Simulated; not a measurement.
# F8Sn4, PBE: a self-consistent calculation at fixed positions

Program: an electronic-structure code (development build), plane waves with its own PAW datasets. The cell is a slab in vacuum. It was generated, and needn't be a real material.

## Input

Lengths are in Å, energies in eV and positions fractional. Keys for the starting density, mixing and convergence are left out.

```yaml
crystal:
  lattice:
    - [5.134583, 0.0, 0.0]
    - [0.131908, 8.32003, 0.0]
    - [0.0, 0.0, 14.011549]
  atoms:
    - { symbol: F, position: [0.159937, 0.004923, 0.01425] }
    - { symbol: F, position: [0.849724, 0.496538, 0.152902] }
    - { symbol: F, position: [0.388226, 0.015794, 0.183136] }
    - { symbol: F, position: [0.702068, 0.554093, 0.330857] }
    - { symbol: Sn, position: [0.074465, 0.151344, 0.265566] }
    - { symbol: Sn, position: [0.013575, 0.658355, 0.245611] }
    - { symbol: Sn, position: [0.500389, 0.883978, 0.090602] }
    - { symbol: Sn, position: [0.544078, 0.395238, 0.069669] }
    - { symbol: F, position: [0.235343, 0.415504, 0.286026] }
    - { symbol: F, position: [0.806037, 0.903407, 0.206823] }
    - { symbol: F, position: [0.297235, 0.631173, 0.125184] }
    - { symbol: F, position: [0.689598, 0.122064, 0.04635] }
kpoints:
  mp_grid: { grid: [4, 2, 1], shift: [0.0, 0.5, 0.0] }
magnetization:
  spin_polarized: false
scf:
  occupations: { method: fermi_dirac }
  lower_state_search: "off"
hamiltonian:
  pseudopotentials: { kind: paw }
  xc: pbe
basis:
  ecutwfc: 420
```

## Result

- Free energy: -30562.2682 eV per cell, -2546.8557 eV per atom (its zero depends on the PAW datasets)
- Energy extrapolated to zero smearing: -30562.2205 eV per cell
- Valence electrons: 112
- k-points at the start of the run: 4
- Spin: not polarised

Electrons near each atom are the smooth valence density's integral over a sphere (radii in Å: F 0.96, Sn 1.40). The spheres may overlap, only waves up to 11 Å⁻¹ are summed, and the values aren't ionic charges.

| Atom | Electrons |
|---|---|
| F 1 | 6.62 |
| F 2 | 6.73 |
| F 3 | 6.84 |
| F 4 | 6.63 |
| Sn 5 | 11.80 |
| Sn 6 | 12.12 |
| Sn 7 | 12.53 |
| Sn 8 | 11.87 |
| F 9 | 6.62 |
| F 10 | 6.68 |
| F 11 | 6.69 |
| F 12 | 6.63 |

Long-wave Fourier components of the smooth valence density, as its integral over the cell times exp(-iG·r), in electrons:

| h k l | d, Å | Re | Im |
|---|---|---|---|
| 0 0 1 | 14.011 | 44.8 | -78.9 |
| 0 1 0 | 8.320 | 0.30 | 3.33 |
| 0 1 1 | 7.154 | 17.2 | 6.14 |
| 0 1 -1 | 7.154 | 5.98 | -5.12 |
| 0 0 2 | 7.006 | -21.0 | -36.3 |
| 0 1 2 | 5.359 | 16.9 | -14.6 |
| 0 1 -2 | 5.359 | 2.92 | 1.23 |
| 1 0 0 | 5.134 | -1.85 | -1.59 |
| 1 0 1 | 4.821 | -19.6 | -7.69 |
| 1 0 -1 | 4.821 | -15.5 | 8.23 |
| 0 0 3 | 4.670 | 3.14 | -1.22 |
| 1 1 0 | 4.400 | -4.28 | -4.74 |
| 1 -1 0 | 4.338 | -0.51 | -7.07 |
| 1 1 1 | 4.198 | 5.74 | 11.4 |

This state isn't known to be the ground state.
